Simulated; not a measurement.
# U2S4, PBE with spin-orbit coupling: a self-consistent calculation at fixed positions

Program: an electronic-structure code (development build), plane waves with its own PAW datasets. The cell is a known structure type with other elements put in, at an estimated volume. It was generated, and needn't be a real material.

## Input

Lengths are in Å, energies in eV and positions fractional. Keys for the starting density, mixing and convergence are left out.

```yaml
crystal:
  lattice:
    - [3.343639, 0.0, 0.0]
    - [-1.671819, 2.89568, 0.0]
    - [0.0, 0.0, 13.005391]
  atoms:
    - { symbol: U, position: [0.33333, 0.66667, 0.25], spin: 2, spin_axis: [1.0, 0.0, 0.0] }
    - { symbol: U, position: [0.66666, 0.33333, 0.75], spin: 2, spin_axis: [1.0, 0.0, 0.0] }
    - { symbol: S, position: [0.33333, 0.66667, 0.6275] }
    - { symbol: S, position: [0.66666, 0.33333, 0.1275] }
    - { symbol: S, position: [0.33333, 0.66667, 0.8725] }
    - { symbol: S, position: [0.66667, 0.33334, 0.3725] }
kpoints:
  mp_grid: { grid: [6, 6, 2], shift: [0.0, 0.0, 0.0] }
magnetization:
  noncollinear: true
  spin_orbit: true
scf:
  occupations: { method: fermi_dirac }
hamiltonian:
  pseudopotentials: { kind: paw_fr }
  xc: pbe
basis:
  ecutwfc: 420
```

## Result

- Free energy: -31963.8296 eV per cell, -5327.3049 eV per atom (its zero depends on the PAW datasets)
- Energy extrapolated to zero smearing: -31963.7093 eV per cell
- Valence electrons: 52
- k-points at the start of the run: 26
- Spin: spinor wavefunctions
- Total spin moment of the cell: about (2.7, 0.0, 0.0) μB

Electrons near each atom are the smooth valence density's integral over a sphere (radii in Å: U 1.40, S 1.32). The spheres may overlap, only waves up to 11 Å⁻¹ are summed, and the values aren't ionic charges. The spin moments are the program's own, under a smooth weight round each atom that overlaps its neighbours', so an atom can show some of a neighbour's spin and they needn't add up to the total.

| Atom | Electrons | Spin moment (x, y, z), μB |
|---|---|---|
| U 1 | 11.43 | 0.97, 0.00, 0.00 |
| U 2 | 11.43 | 0.97, 0.00, 0.00 |
| S 3 | 5.66 | 0.01, 0.00, 0.00 |
| S 4 | 5.66 | 0.01, 0.00, 0.00 |
| S 5 | 5.66 | 0.01, 0.00, 0.00 |
| S 6 | 5.66 | 0.01, 0.00, 0.00 |

Long-wave Fourier components of the smooth valence density, as the integral over the cell of the density times exp(-iG·r), in electrons:

| h k l | d, Å | Re | Im |
|---|---|---|---|
| 0 0 2 | 6.503 | -23.1 | 0.00 |
| 0 0 4 | 3.251 | 0.61 | 0.00 |
| 0 1 0 | 2.896 | -10.1 | 0.00 |
| 1 0 0 | 2.896 | -10.1 | 0.00 |
| 1 -1 0 | 2.896 | -10.1 | 0.00 |
| 0 1 1 | 2.826 | 2.51 | 0.00 |
| 0 1 -1 | 2.826 | -2.51 | 0.00 |
| 1 0 1 | 2.826 | -2.51 | 0.00 |
| 1 0 -1 | 2.826 | 2.51 | 0.00 |
| 1 -1 1 | 2.826 | 2.51 | 0.00 |
| 1 -1 -1 | 2.826 | -2.51 | 0.00 |
| 0 1 2 | 2.645 | 4.57 | 0.00 |
| 0 1 -2 | 2.645 | 4.57 | 0.00 |
| 1 0 2 | 2.645 | 4.57 | 0.00 |

This state isn't known to be the ground state. An open f shell has many self-consistent states, and a run often ends in a higher one.
